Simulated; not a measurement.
# Nd4Ni8, PBE: a self-consistent calculation at fixed positions

Program: an electronic-structure code (development build), plane waves with its own PAW datasets. The cell matches entry 1522930 of the Crystallography Open Database, at 0.992 times its volume per atom.

## Input

Lengths are in Å, energies in eV and positions fractional. Keys for the starting density, mixing and convergence are left out.

```yaml
crystal:
  lattice:
    - [3.62231875, 3.62231875, 7.2446375]
    - [-3.62231875, 3.62231875, 0.0]
    - [3.62231875, 3.62231875, 0.0]
  atoms:
    - { symbol: Nd, position: [0.0, 0.0, 0.0], spin: 3.0 }
    - { symbol: Nd, position: [0.5, 0.5, 0.0], spin: 3.0 }
    - { symbol: Nd, position: [0.25, 0.0, 0.25], spin: 3.0 }
    - { symbol: Nd, position: [0.75, 0.5, 0.25], spin: 3.0 }
    - { symbol: Ni, position: [0.125, 0.5, 0.625], spin: 2.0 }
    - { symbol: Ni, position: [0.625, 0.0, 0.625], spin: 2.0 }
    - { symbol: Ni, position: [0.375, 0.75, 0.625], spin: 2.0 }
    - { symbol: Ni, position: [0.875, 0.25, 0.625], spin: 2.0 }
    - { symbol: Ni, position: [0.125, 0.5, 0.125], spin: 2.0 }
    - { symbol: Ni, position: [0.625, 0.0, 0.125], spin: 2.0 }
    - { symbol: Ni, position: [0.375, 0.25, 0.625], spin: 2.0 }
    - { symbol: Ni, position: [0.875, 0.75, 0.625], spin: 2.0 }
kpoints:
  mp_grid: { grid: [3, 4, 4], shift: [0.0, 0.0, 0.5] }
magnetization:
  spin_polarized: true
scf:
  occupations: { method: fermi_dirac, width: 0.0661 }
hamiltonian:
  pseudopotentials: { kind: paw }
  xc: pbe
basis:
  ecutwfc: 420
```

## Result

- Free energy: -76045.7416 eV per cell, -6337.1451 eV per atom (its zero depends on the PAW datasets)
- Energy extrapolated to zero smearing: -76045.6264 eV per cell
- Valence electrons: 200
- k-points at the start of the run: 24 (the crystal's symmetry wasn't imposed)
- Spin: collinear
- Total spin moment of the cell: about 12.8 μB

Electrons near each atom are the smooth valence density's integral over a sphere (radii in Å: Nd 1.40, Ni 1.38). The spheres may overlap, only waves up to 11 Å⁻¹ are summed, and the values aren't ionic charges. The spin moments are the program's own, from other spheres that don't overlap.

| Atom | Electrons | Spin moment, μB |
|---|---|---|
| Nd 1 | 11.80 | 3.21 |
| Nd 2 | 11.80 | 3.21 |
| Nd 3 | 11.80 | 3.21 |
| Nd 4 | 11.80 | 3.21 |
| Ni 5 | 17.75 | -0.12 |
| Ni 6 | 17.75 | -0.12 |
| Ni 7 | 17.75 | -0.12 |
| Ni 8 | 17.75 | -0.12 |
| Ni 9 | 17.75 | -0.12 |
| Ni 10 | 17.75 | -0.12 |
| Ni 11 | 17.75 | -0.12 |
| Ni 12 | 17.75 | -0.12 |

Long-wave Fourier components of the smooth valence density, as its integral over the cell times exp(-iG·r), in electrons:

| h k l | d, Å | Re | Im |
|---|---|---|---|
| 0 0 1 | 4.183 | -25.4 | 25.4 |
| 1 1 0 | 4.183 | -25.4 | 25.4 |
| 1 -1 0 | 4.183 | -25.4 | 25.4 |
| 2 0 1 | 4.183 | -25.4 | -25.4 |
| 3 1 1 | 2.561 | 20.8 | 0.00 |
| 3 -1 1 | 2.561 | 20.8 | 0.00 |
| 0 2 0 | 2.561 | 20.8 | 0.00 |
| 1 1 -1 | 2.561 | 20.8 | 0.00 |
| 1 -1 -1 | 2.561 | 20.8 | 0.00 |
| 2 0 2 | 2.561 | 20.8 | 0.00 |
| 0 2 1 | 2.184 | 39.5 | -39.5 |
| 0 2 -1 | 2.184 | 39.5 | 39.5 |
| 1 1 2 | 2.184 | 39.5 | 39.5 |
| 1 -1 2 | 2.184 | 39.5 | 39.5 |

This state isn't known to be the ground state. An open f shell has many self-consistent states, and a run often ends in a higher one.
